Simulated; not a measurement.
# TlLuO4Bi2, r2SCAN: a self-consistent calculation at fixed positions

Program: an electronic-structure code (development build), plane waves with its own PAW datasets. The cell is a known structure type with other elements put in, at an estimated volume. It was generated, and needn't be a real material.

## Input

Lengths are in Å, energies in eV and positions fractional. Keys for the starting density, mixing and convergence are left out.

```yaml
crystal:
  lattice:
    - [3.904924, 0.0, 0.0]
    - [0.0, 3.904924, 0.0]
    - [0.0, 0.0, 9.045304]
  atoms:
    - { symbol: Tl, position: [0.0, 0.0, 0.5] }
    - { symbol: Lu, position: [0.0, 0.0, 0.0] }
    - { symbol: O, position: [0.5, 0.0, 0.848] }
    - { symbol: O, position: [0.0, 0.5, 0.848] }
    - { symbol: O, position: [0.5, 0.0, 0.152] }
    - { symbol: O, position: [0.0, 0.5, 0.152] }
    - { symbol: Bi, position: [0.5, 0.5, 0.7193] }
    - { symbol: Bi, position: [0.5, 0.5, 0.2807] }
kpoints:
  mp_grid: { grid: [5, 5, 2], shift: [0.0, 0.0, 0.0] }
magnetization:
  spin_polarized: false
scf:
  occupations: { method: cold, width: 0.1186 }
  lower_state_search: "off"
hamiltonian:
  pseudopotentials: { kind: paw }
  xc: r2scan
basis:
  ecutwfc: 500
```

## Result

- Free energy: -53301.7646 eV per cell, -6662.7206 eV per atom (its zero depends on the PAW datasets)
- Energy extrapolated to zero smearing: -53301.7640 eV per cell
- Valence electrons: 92
- k-points at the start of the run: 12
- Spin: not polarised

Electrons near each atom are the smooth valence density's integral over a sphere (radii in Å: Tl 1.40, Lu 1.40, O 0.95, Bi 1.40). The spheres may overlap, only waves up to 11 Å⁻¹ are summed, and the values aren't ionic charges.

| Atom | Electrons |
|---|---|
| Tl 1 | 11.30 |
| Lu 2 | 22.81 |
| O 3 | 5.69 |
| O 4 | 5.69 |
| O 5 | 5.69 |
| O 6 | 5.69 |
| Bi 7 | 12.73 |
| Bi 8 | 12.73 |

Long-wave Fourier components of the smooth valence density, as its integral over the cell times exp(-iG·r), in electrons:

| h k l | d, Å | Re | Im |
|---|---|---|---|
| 0 0 1 | 9.045 | 20.0 | 0.00 |
| 0 0 2 | 4.523 | 3.07 | 0.00 |
| 0 1 0 | 3.905 | 8.57 | 0.00 |
| 1 0 0 | 3.905 | 8.57 | 0.00 |
| 0 1 1 | 3.585 | 14.4 | 0.00 |
| 0 1 -1 | 3.585 | 14.4 | 0.00 |
| 1 0 1 | 3.585 | 14.4 | 0.00 |
| 1 0 -1 | 3.585 | 14.4 | 0.00 |
| 0 0 3 | 3.015 | 1.40 | 0.00 |
| 0 1 2 | 2.956 | 38.1 | 0.00 |
| 0 1 -2 | 2.956 | 38.1 | 0.00 |
| 1 0 2 | 2.956 | 38.1 | 0.00 |
| 1 0 -2 | 2.956 | 38.1 | 0.00 |
| 1 1 0 | 2.761 | 19.7 | 0.00 |

This state isn't known to be the ground state.
